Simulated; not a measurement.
# ScHg, PBE: a self-consistent calculation at fixed positions

Program: an electronic-structure code (development build), plane waves with its own PAW datasets. The cell is a known structure type with other elements put in, at an estimated volume. It was generated, and needn't be a real material.

## Input

Lengths are in Å, energies in eV and positions fractional. Keys for the starting density, mixing and convergence are left out.

```yaml
crystal:
  lattice:
    - [3.566658, 0.0, 0.0]
    - [0.0, 3.566658, 0.0]
    - [0.0, 0.0, 3.566658]
  atoms:
    - { symbol: Sc, position: [0.5, 0.5, 0.5] }
    - { symbol: Hg, position: [0.0, 0.0, 0.0] }
kpoints:
  mp_grid: { grid: [5, 5, 5], shift: [0.5, 0.5, 0.5] }
magnetization:
  spin_polarized: false
scf:
  occupations: { method: fermi_dirac }
  lower_state_search: "off"
hamiltonian:
  pseudopotentials: { kind: paw }
  xc: pbe
basis:
  ecutwfc: 420
```

## Result

- Free energy: -15950.1728 eV per cell, -7975.0864 eV per atom (its zero depends on the PAW datasets)
- Energy extrapolated to zero smearing: -15950.1441 eV per cell
- Valence electrons: 31
- k-points at the start of the run: 10
- Spin: not polarised

Electrons near each atom are the smooth valence density's integral over a sphere (radii in Å: Sc 1.40, Hg 1.40). The spheres may overlap, only waves up to 11 Å⁻¹ are summed, and the values aren't ionic charges.

| Atom | Electrons |
|---|---|
| Sc 1 | 9.37 |
| Hg 2 | 18.67 |

Long-wave Fourier components of the smooth valence density, as its integral over the cell times exp(-iG·r), in electrons:

| h k l | d, Å | Re | Im |
|---|---|---|---|
| 0 0 1 | 3.567 | 7.06 | 0.00 |
| 0 1 0 | 3.567 | 7.06 | 0.00 |
| 1 0 0 | 3.567 | 7.06 | 0.00 |
| 0 1 1 | 2.522 | 15.8 | 0.00 |
| 0 1 -1 | 2.522 | 15.8 | 0.00 |
| 1 0 1 | 2.522 | 15.8 | 0.00 |
| 1 0 -1 | 2.522 | 15.8 | 0.00 |
| 1 1 0 | 2.522 | 15.8 | 0.00 |
| 1 -1 0 | 2.522 | 15.8 | 0.00 |
| 1 1 1 | 2.059 | 3.73 | 0.00 |
| 1 1 -1 | 2.059 | 3.73 | 0.00 |
| 1 -1 1 | 2.059 | 3.73 | 0.00 |
| 1 -1 -1 | 2.059 | 3.73 | 0.00 |
| 0 0 2 | 1.783 | 9.73 | 0.00 |

This state isn't known to be the ground state.
